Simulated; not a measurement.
# Ga6La2Pd4, PBE: a self-consistent calculation at fixed positions

Program: an electronic-structure code (development build), plane waves with its own PAW datasets. The cell is a slab in vacuum. It was generated, and needn't be a real material.

## Input

Lengths are in Å, energies in eV and positions fractional. Keys for the starting density, mixing and convergence are left out.

```yaml
crystal:
  lattice:
    - [5.501958, 0.0, 0.0]
    - [-2.65116, 6.28977, 0.0]
    - [0.0, 0.0, 19.203664]
  atoms:
    - { symbol: Ga, position: [0.225036, 0.90312, 0.127317] }
    - { symbol: Ga, position: [0.410067, 0.33655, 0.294438] }
    - { symbol: Ga, position: [0.627162, 0.152321, 0.058741] }
    - { symbol: Ga, position: [0.763, 0.604479, 0.217979] }
    - { symbol: Ga, position: [0.651818, 0.873804, 0.134036] }
    - { symbol: Ga, position: [0.873197, 0.366086, 0.303501] }
    - { symbol: La, position: [0.213238, 0.358271, 0.141364] }
    - { symbol: La, position: [0.341789, 0.842602, 0.289853] }
    - { symbol: Pd, position: [0.392095, 0.749192, 0.028053] }
    - { symbol: Pd, position: [0.593549, 0.199204, 0.192043] }
    - { symbol: Pd, position: [0.789164, 0.599112, 0.09013] }
    - { symbol: Pd, position: [0.987089, 0.006768, 0.245453] }
kpoints:
  mp_grid: { grid: [4, 3, 1], shift: [0.5, 0.5, 0.0] }
magnetization:
  spin_polarized: false
scf:
  occupations: { method: fermi_dirac }
  lower_state_search: "off"
hamiltonian:
  pseudopotentials: { kind: paw }
  xc: pbe
basis:
  ecutwfc: 420
```

## Result

- Free energy: -63092.1174 eV per cell, -5257.6765 eV per atom (its zero depends on the PAW datasets)
- Energy extrapolated to zero smearing: -63092.0045 eV per cell
- Valence electrons: 172
- k-points at the start of the run: 6
- Spin: not polarised

Electrons near each atom are the smooth valence density's integral over a sphere (radii in Å: Ga 1.40, La 1.40, Pd 1.40). The spheres may overlap, only waves up to 11 Å⁻¹ are summed, and the values aren't ionic charges.

| Atom | Electrons |
|---|---|
| Ga 1 | 12.28 |
| Ga 2 | 12.10 |
| Ga 3 | 12.03 |
| Ga 4 | 12.32 |
| Ga 5 | 12.44 |
| Ga 6 | 12.00 |
| La 7 | 8.26 |
| La 8 | 8.26 |
| Pd 9 | 17.24 |
| Pd 10 | 17.62 |
| Pd 11 | 17.32 |
| Pd 12 | 17.36 |

Long-wave Fourier components of the smooth valence density, as its integral over the cell times exp(-iG·r), in electrons:

| h k l | d, Å | Re | Im |
|---|---|---|---|
| 0 0 1 | 19.204 | 67.8 | -126 |
| 0 0 2 | 9.602 | -41.5 | -62.5 |
| 0 0 3 | 6.401 | -6.68 | 0.40 |
| 0 1 0 | 6.290 | 8.69 | 3.75 |
| 0 1 1 | 5.977 | -1.02 | 13.8 |
| 0 1 -1 | 5.977 | 16.4 | 28.2 |
| 0 1 2 | 5.261 | 12.2 | 14.2 |
| 0 1 -2 | 5.261 | -20.9 | 38.1 |
| 1 0 0 | 5.070 | -21.2 | 21.1 |
| 1 -1 0 | 5.011 | -12.4 | -18.9 |
| 1 0 1 | 4.902 | -2.18 | 16.6 |
| 1 0 -1 | 4.902 | -39.2 | 3.78 |
| 1 -1 1 | 4.849 | -35.1 | -2.79 |
| 1 -1 -1 | 4.849 | 6.95 | -1.15 |

This state isn't known to be the ground state.
